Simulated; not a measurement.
# Mo2Ta2N2Fe6B4, PBE: a self-consistent calculation at fixed positions

Program: an electronic-structure code (development build), plane waves with its own PAW datasets. The cell is a stack of two films. It was generated, and needn't be a real material.

## Input

Lengths are in Å, energies in eV and positions fractional. Keys for the starting density, mixing and convergence are left out.

```yaml
crystal:
  lattice:
    - [2.902464, -0.054597, -0.015843]
    - [0.054165, -2.978837, -0.016241]
    - [-0.103679, 0.107129, 19.430672]
  atoms:
    - { symbol: Mo, position: [0.382764, 0.909704, 0.168371] }
    - { symbol: Mo, position: [0.881153, 0.415529, 0.25879] }
    - { symbol: Ta, position: [0.38833, 0.898946, 0.361552] }
    - { symbol: Ta, position: [0.871747, 0.400657, 0.071773] }
    - { symbol: "N", position: [0.372982, 0.906425, 0.053912] }
    - { symbol: "N", position: [0.889855, 0.397168, 0.382698] }
    - { symbol: Fe, position: [0.031363, 0.925895, 0.677834] }
    - { symbol: Fe, position: [0.527589, 0.935021, 0.935283] }
    - { symbol: B, position: [0.036552, 0.926801, 0.565877] }
    - { symbol: B, position: [0.526208, 0.924837, 0.821686] }
    - { symbol: B, position: [0.521639, 0.924637, 0.53236] }
    - { symbol: B, position: [0.008985, 0.929054, 0.7895] }
    - { symbol: Fe, position: [0.023287, 0.432107, 0.496016] }
    - { symbol: Fe, position: [0.530968, 0.414994, 0.754207] }
    - { symbol: Fe, position: [0.514942, 0.434237, 0.601631] }
    - { symbol: Fe, position: [0.038867, 0.422449, 0.860162] }
kpoints:
  mp_grid: { grid: [6, 6, 1], shift: [0.5, 0.5, 0.5] }
magnetization:
  spin_polarized: false
scf:
  occupations: { method: fermi_dirac }
  lower_state_search: "off"
hamiltonian:
  pseudopotentials: { kind: paw }
  xc: pbe
basis:
  ecutwfc: 420
```

## Result

- Free energy: -58052.2918 eV per cell, -3628.2682 eV per atom (its zero depends on the PAW datasets)
- Energy extrapolated to zero smearing: -58051.9389 eV per cell
- Valence electrons: 172
- k-points at the start of the run: 18
- Spin: not polarised

Electrons near each atom are the smooth valence density's integral over a sphere (radii in Å: Mo 1.40, Ta 1.40, N 1.02, Fe 1.40, B 1.15). The spheres may overlap, only waves up to 11 Å⁻¹ are summed, and the values aren't ionic charges.

| Atom | Electrons |
|---|---|
| Mo 1 | 13.05 |
| Mo 2 | 12.90 |
| Ta 3 | 11.68 |
| Ta 4 | 11.78 |
| N 5 | 5.15 |
| N 6 | 5.10 |
| Fe 7 | 16.02 |
| Fe 8 | 15.58 |
| B 9 | 3.85 |
| B 10 | 3.89 |
| B 11 | 3.75 |
| B 12 | 3.87 |
| Fe 13 | 16.37 |
| Fe 14 | 16.64 |
| Fe 15 | 16.60 |
| Fe 16 | 16.52 |

Long-wave Fourier components of the smooth valence density, as its integral over the cell times exp(-iG·r), in electrons:

| h k l | d, Å | Re | Im |
|---|---|---|---|
| 0 0 1 | 19.429 | -3.74 | 18.9 |
| 0 0 2 | 9.714 | -7.31 | -4.23 |
| 0 0 3 | 6.476 | -4.63 | 6.04 |
| 0 0 4 | 4.857 | -8.02 | -2.14 |
| 0 0 5 | 3.886 | -11.7 | 2.66 |
| 0 0 6 | 3.238 | -5.63 | -9.81 |
| 0 1 0 | 2.977 | -15.2 | -8.17 |
| 0 1 -1 | 2.947 | 10.8 | 12.5 |
| 0 1 1 | 2.938 | 20.5 | -1.48 |
| 1 0 0 | 2.901 | -0.51 | -1.10 |
| 1 0 -1 | 2.873 | -11.1 | 5.70 |
| 1 0 1 | 2.865 | -9.87 | -1.22 |
| 0 1 -2 | 2.855 | -2.20 | 3.26 |
| 0 1 2 | 2.838 | 2.60 | -1.81 |

This state isn't known to be the ground state.
